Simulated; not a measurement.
# Cs2Sm2Cd2Te6, PBE: a self-consistent calculation at fixed positions

Program: an electronic-structure code (development build), plane waves with its own PAW datasets. The cell is a slab in vacuum. It was generated, and needn't be a real material.

## Input

Lengths are in Å, energies in eV and positions fractional. Keys for the starting density, mixing and convergence are left out.

```yaml
crystal:
  lattice:
    - [10.790044, 0.0, 0.0]
    - [-0.141897, 12.355359, 0.0]
    - [0.0, 0.0, 11.12616]
  atoms:
    - { symbol: Cs, position: [0.69098, 0.227191, 0.228549] }
    - { symbol: Cs, position: [0.556858, 0.744561, 0.092981] }
    - { symbol: Sm, position: [0.128081, 0.482632, 0.164028] }
    - { symbol: Sm, position: [0.136829, 0.004686, 0.157605] }
    - { symbol: Cd, position: [0.316512, 0.225636, 0.292293] }
    - { symbol: Cd, position: [0.947401, 0.746932, 0.045026] }
    - { symbol: Te, position: [0.048967, 0.238907, 0.228435] }
    - { symbol: Te, position: [0.203126, 0.740836, 0.100054] }
    - { symbol: Te, position: [0.397157, 0.443805, 0.196597] }
    - { symbol: Te, position: [0.837913, 0.941018, 0.120547] }
    - { symbol: Te, position: [0.846238, 0.537711, 0.12456] }
    - { symbol: Te, position: [0.409494, 0.035911, 0.203958] }
kpoints:
  mp_grid: { grid: [2, 2, 1], shift: [0.5, 0.5, 0.0] }
magnetization:
  spin_polarized: false
scf:
  occupations: { method: fermi_dirac }
  lower_state_search: "off"
hamiltonian:
  pseudopotentials: { kind: paw }
  xc: pbe
basis:
  ecutwfc: 420
```

## Result

- Free energy: -86218.1200 eV per cell, -7184.8433 eV per atom (its zero depends on the PAW datasets)
- Energy extrapolated to zero smearing: -86217.2453 eV per cell
- Valence electrons: 186
- k-points at the start of the run: 2
- Spin: not polarised

Electrons near each atom are the smooth valence density's integral over a sphere (radii in Å: Cs 1.40, Sm 1.40, Cd 1.40, Te 1.40). The spheres may overlap, only waves up to 11 Å⁻¹ are summed, and the values aren't ionic charges.

| Atom | Electrons |
|---|---|
| Cs 1 | 6.67 |
| Cs 2 | 6.67 |
| Sm 3 | 13.60 |
| Sm 4 | 13.59 |
| Cd 5 | 18.62 |
| Cd 6 | 18.64 |
| Te 7 | 14.12 |
| Te 8 | 14.10 |
| Te 9 | 14.09 |
| Te 10 | 14.07 |
| Te 11 | 14.07 |
| Te 12 | 14.13 |

Long-wave Fourier components of the smooth valence density, as the integral over the cell of the density times exp(-iG·r), in electrons:

| h k l | d, Å | Re | Im |
|---|---|---|---|
| 0 1 0 | 12.355 | 3.65 | -1.27 |
| 0 0 1 | 11.126 | 83.3 | -137 |
| 1 0 0 | 10.789 | 30.7 | -34.2 |
| 0 1 1 | 8.268 | -27.1 | 36.8 |
| 0 1 -1 | 8.268 | 23.5 | 44.6 |
| 1 -1 0 | 8.174 | 19.4 | -22.9 |
| 1 1 0 | 8.081 | -26.2 | 20.1 |
| 1 0 1 | 7.746 | -3.32 | -9.06 |
| 1 0 -1 | 7.746 | 68.0 | 14.7 |
| 1 -1 1 | 6.587 | -10.6 | -31.0 |
| 1 -1 -1 | 6.587 | 8.73 | 1.72 |
| 1 1 1 | 6.538 | 6.97 | 39.7 |
| 1 1 -1 | 6.538 | -6.15 | -5.40 |
| 0 2 0 | 6.178 | -3.39 | -3.77 |

This state isn't known to be the ground state. Spin polarisation was switched off, and a magnetic state may lie much lower.
